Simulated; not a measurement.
# F9Co3Cs3, PBE: a self-consistent calculation at fixed positions

Program: an electronic-structure code (development build), plane waves with its own PAW datasets. The cell is strained, with displaced atoms. It was generated, and needn't be a real material.

## Input

Lengths are in Å, energies in eV and positions fractional. Keys for the starting density, mixing and convergence are left out.

```yaml
crystal:
  lattice:
    - [3.164354, 5.557452, 0.026028]
    - [-3.035321, 5.482955, -0.04279]
    - [-2.994597, 1.791041, 7.534432]
  atoms:
    - { symbol: F, position: [0.69879, 0.985154, 0.698559] }
    - { symbol: F, position: [0.281997, 0.008614, 0.689093] }
    - { symbol: F, position: [0.695393, 0.583819, 0.706804] }
    - { symbol: F, position: [0.700146, 0.006325, 0.299759] }
    - { symbol: F, position: [0.269769, 0.008759, 0.312363] }
    - { symbol: F, position: [0.323573, 0.400816, 0.319601] }
    - { symbol: Co, position: [0.495738, 0.002448, 0.502904] }
    - { symbol: Cs, position: [0.044281, 0.994401, 0.99928] }
    - { symbol: F, position: [0.510644, 0.503627, 0.009815] }
    - { symbol: F, position: [0.980955, 0.519082, 0.022341] }
    - { symbol: F, position: [0.488694, 0.998709, 0.026884] }
    - { symbol: Co, position: [0.357861, 0.231985, 0.123889] }
    - { symbol: Co, position: [0.594186, 0.79792, 0.837019] }
    - { symbol: Cs, position: [0.205756, 0.564924, 0.654403] }
    - { symbol: Cs, position: [0.774987, 0.439542, 0.344112] }
kpoints:
  mp_grid: { grid: [4, 4, 3], shift: [0.5, 0.5, 0.5] }
magnetization:
  spin_polarized: false
scf:
  occupations: { method: fermi_dirac }
  lower_state_search: "off"
hamiltonian:
  pseudopotentials: { kind: paw }
  xc: pbe
basis:
  ecutwfc: 420
```

## Result

- Free energy: -39668.3757 eV per cell, -2644.5584 eV per atom (its zero depends on the PAW datasets)
- Energy extrapolated to zero smearing: -39668.1087 eV per cell
- Valence electrons: 141
- k-points at the start of the run: 24
- Spin: not polarised

Electrons near each atom are the smooth valence density's integral over a sphere (radii in Å: F 0.96, Co 1.39, Cs 1.40). The spheres may overlap, only waves up to 11 Å⁻¹ are summed, and the values aren't ionic charges.

| Atom | Electrons |
|---|---|
| F 1 | 6.78 |
| F 2 | 6.73 |
| F 3 | 6.70 |
| F 4 | 6.67 |
| F 5 | 6.68 |
| F 6 | 6.67 |
| Co 7 | 16.50 |
| Cs 8 | 6.70 |
| F 9 | 6.65 |
| F 10 | 6.66 |
| F 11 | 6.76 |
| Co 12 | 16.95 |
| Co 13 | 17.47 |
| Cs 14 | 6.70 |
| Cs 15 | 6.70 |

Long-wave Fourier components of the smooth valence density, as its integral over the cell times exp(-iG·r), in electrons:

| h k l | d, Å | Re | Im |
|---|---|---|---|
| 0 0 1 | 7.570 | 9.02 | 0.44 |
| 1 1 0 | 5.367 | -47.5 | -4.53 |
| 1 0 0 | 5.330 | -46.4 | -4.63 |
| 0 1 1 | 5.183 | -44.8 | 1.58 |
| 1 1 1 | 4.957 | 17.6 | -3.24 |
| 1 0 -1 | 4.886 | 20.3 | 0.47 |
| 0 1 0 | 4.879 | 24.4 | -0.37 |
| 1 0 1 | 3.971 | -14.6 | -5.20 |
| 1 1 -1 | 3.964 | -16.0 | 0.14 |
| 0 1 2 | 3.854 | -14.6 | -4.65 |
| 0 0 2 | 3.785 | -1.07 | -4.84 |
| 1 1 2 | 3.501 | 9.81 | 8.84 |
| 0 1 -1 | 3.499 | 16.4 | -3.08 |
| 1 0 -2 | 3.461 | 13.4 | -5.52 |

This state isn't known to be the ground state.
